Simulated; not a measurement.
# KTmS2, PBE: a self-consistent calculation at fixed positions

Program: an electronic-structure code (development build), plane waves with its own PAW datasets. The cell is strained, with displaced atoms. It was generated, and needn't be a real material.

## Input

Lengths are in Å, energies in eV and positions fractional. Keys for the starting density, mixing and convergence are left out.

```yaml
crystal:
  lattice:
    - [2.016909, 3.505964, -0.027534]
    - [-2.082762, 3.543985, -0.020844]
    - [0.009702, -2.401126, 7.49858]
  atoms:
    - { symbol: K, position: [0.981215, 0.010475, 0.998124] }
    - { symbol: Tm, position: [0.501074, 0.515333, 0.509041], spin: 2.0 }
    - { symbol: S, position: [0.2213, 0.239791, 0.699298] }
    - { symbol: S, position: [0.75313, 0.781507, 0.30166] }
kpoints:
  mp_grid: { grid: [5, 5, 3], shift: [0.0, 0.0, 0.0] }
magnetization:
  spin_polarized: true
scf:
  occupations: { method: cold, width: 0.1313 }
hamiltonian:
  pseudopotentials: { kind: paw }
  xc: pbe
basis:
  ecutwfc: 420
```

## Result

- Free energy: -16260.2126 eV per cell, -4065.0532 eV per atom (its zero depends on the PAW datasets)
- Energy extrapolated to zero smearing: -16260.2241 eV per cell
- Valence electrons: 44
- k-points at the start of the run: 38
- Spin: collinear
- Total spin moment of the cell: about 1.9 μB

Electrons near each atom are the smooth valence density's integral over a sphere (radii in Å: K 1.40, Tm 1.40, S 1.32). The spheres may overlap, only waves up to 11 Å⁻¹ are summed, and the values aren't ionic charges. The spin moments are the program's own, from other spheres that don't overlap.

| Atom | Electrons | Spin moment, μB |
|---|---|---|
| K 1 | 7.85 | 0.00 |
| Tm 2 | 20.70 | 1.67 |
| S 3 | 5.35 | 0.07 |
| S 4 | 5.30 | 0.09 |

Long-wave Fourier components of the smooth valence density, as its integral over the cell times exp(-iG·r), in electrons:

| h k l | d, Å | Re | Im |
|---|---|---|---|
| 0 0 1 | 7.482 | -16.6 | 1.29 |
| 0 0 2 | 3.741 | 17.4 | -1.81 |
| 0 1 0 | 3.526 | -10.3 | 1.18 |
| 1 1 -1 | 3.489 | -10.6 | 1.04 |
| 1 0 0 | 3.468 | -10.5 | 0.83 |
| 0 1 -1 | 3.408 | 15.9 | -0.69 |
| 1 0 -1 | 3.364 | 15.9 | 0.90 |
| 1 1 0 | 3.349 | 15.8 | -1.51 |
| 0 1 1 | 3.008 | 25.4 | -3.00 |
| 1 1 -2 | 3.003 | 25.7 | 0.41 |
| 1 0 1 | 2.966 | 25.3 | 0.04 |
| 0 1 -2 | 2.801 | -8.02 | -0.82 |
| 1 0 -2 | 2.781 | -7.84 | -0.94 |
| 1 1 1 | 2.754 | -7.68 | 2.70 |

This state isn't known to be the ground state. An open f shell has many self-consistent states, and a run often ends in a higher one.
